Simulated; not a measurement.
# I4Tl2Ag2, a composed functional: a self-consistent calculation at fixed positions

Program: an electronic-structure code (development build), plane waves with its own PAW datasets. The cell is a known structure type with other elements put in, at an estimated volume, with no exact symmetry. It was generated, and needn't be a real material.

## Input

Lengths are in Å, energies in eV and positions fractional. Keys for the starting density, mixing and convergence are left out.

```yaml
crystal:
  lattice:
    - [-4.30056915, 4.30307318, 3.95768859]
    - [4.32371875, -4.3078363, 3.98808002]
    - [4.3248655, 4.33213264, -3.96287377]
  atoms:
    - { symbol: I, position: [0.703236, 0.192312, 0.876432] }
    - { symbol: I, position: [0.199277, 0.316743, 0.492656] }
    - { symbol: I, position: [0.334972, 0.821551, 0.141397] }
    - { symbol: I, position: [0.840502, 0.645515, 0.503077] }
    - { symbol: Tl, position: [0.258212, 0.276502, 0.02169] }
    - { symbol: Tl, position: [0.786192, 0.760274, 0.008692] }
    - { symbol: Ag, position: [0.264955, 0.73947, 0.497587] }
    - { symbol: Ag, position: [0.743711, 0.228305, 0.505997] }
kpoints:
  mp_grid: { grid: [3, 3, 3], shift: [0.5, 0.0, 0.5] }
magnetization:
  spin_polarized: false
scf:
  occupations: { method: fermi_dirac }
  lower_state_search: "off"
hamiltonian:
  pseudopotentials: { kind: paw }
  xc: { exchange: r2scan, correlation: pbesol }
basis:
  ecutwfc: 500
```

## Result

- Free energy: -68326.2399 eV per cell, -8540.7800 eV per atom (its zero depends on the PAW datasets)
- Energy extrapolated to zero smearing: -68326.2399 eV per cell
- Valence electrons: 132
- k-points at the start of the run: 14
- Spin: not polarised

Electrons near each atom are the smooth valence density's integral over a sphere (radii in Å: I 1.40, Tl 1.40, Ag 1.40). The spheres may overlap, only waves up to 11 Å⁻¹ are summed, and the values aren't ionic charges.

| Atom | Electrons |
|---|---|
| I 1 | 15.09 |
| I 2 | 15.09 |
| I 3 | 15.10 |
| I 4 | 15.11 |
| Tl 5 | 11.10 |
| Tl 6 | 11.09 |
| Ag 7 | 17.88 |
| Ag 8 | 17.92 |

Long-wave Fourier components of the smooth valence density, as its integral over the cell times exp(-iG·r), in electrons:

| h k l | d, Å | Re | Im |
|---|---|---|---|
| 0 0 1 | 6.128 | -22.3 | -3.17 |
| 1 -1 0 | 6.093 | -25.9 | 2.13 |
| 0 1 0 | 5.868 | -3.25 | -2.06 |
| 0 1 -1 | 5.851 | 1.36 | 1.27 |
| 1 0 0 | 5.843 | 0.38 | -0.35 |
| 1 0 -1 | 5.834 | 6.14 | 0.69 |
| 1 -1 -1 | 4.324 | 16.3 | 1.91 |
| 1 -1 1 | 4.317 | 18.1 | -1.04 |
| 1 1 -1 | 3.973 | 2.73 | -2.90 |
| 0 1 1 | 3.490 | 30.7 | -0.40 |
| 1 0 1 | 3.482 | -29.7 | 4.71 |
| 0 1 -2 | 3.478 | -31.5 | -2.33 |
| 1 -2 0 | 3.478 | -33.1 | 8.09 |
| 1 0 -2 | 3.477 | 29.2 | -1.29 |

This state isn't known to be the ground state.
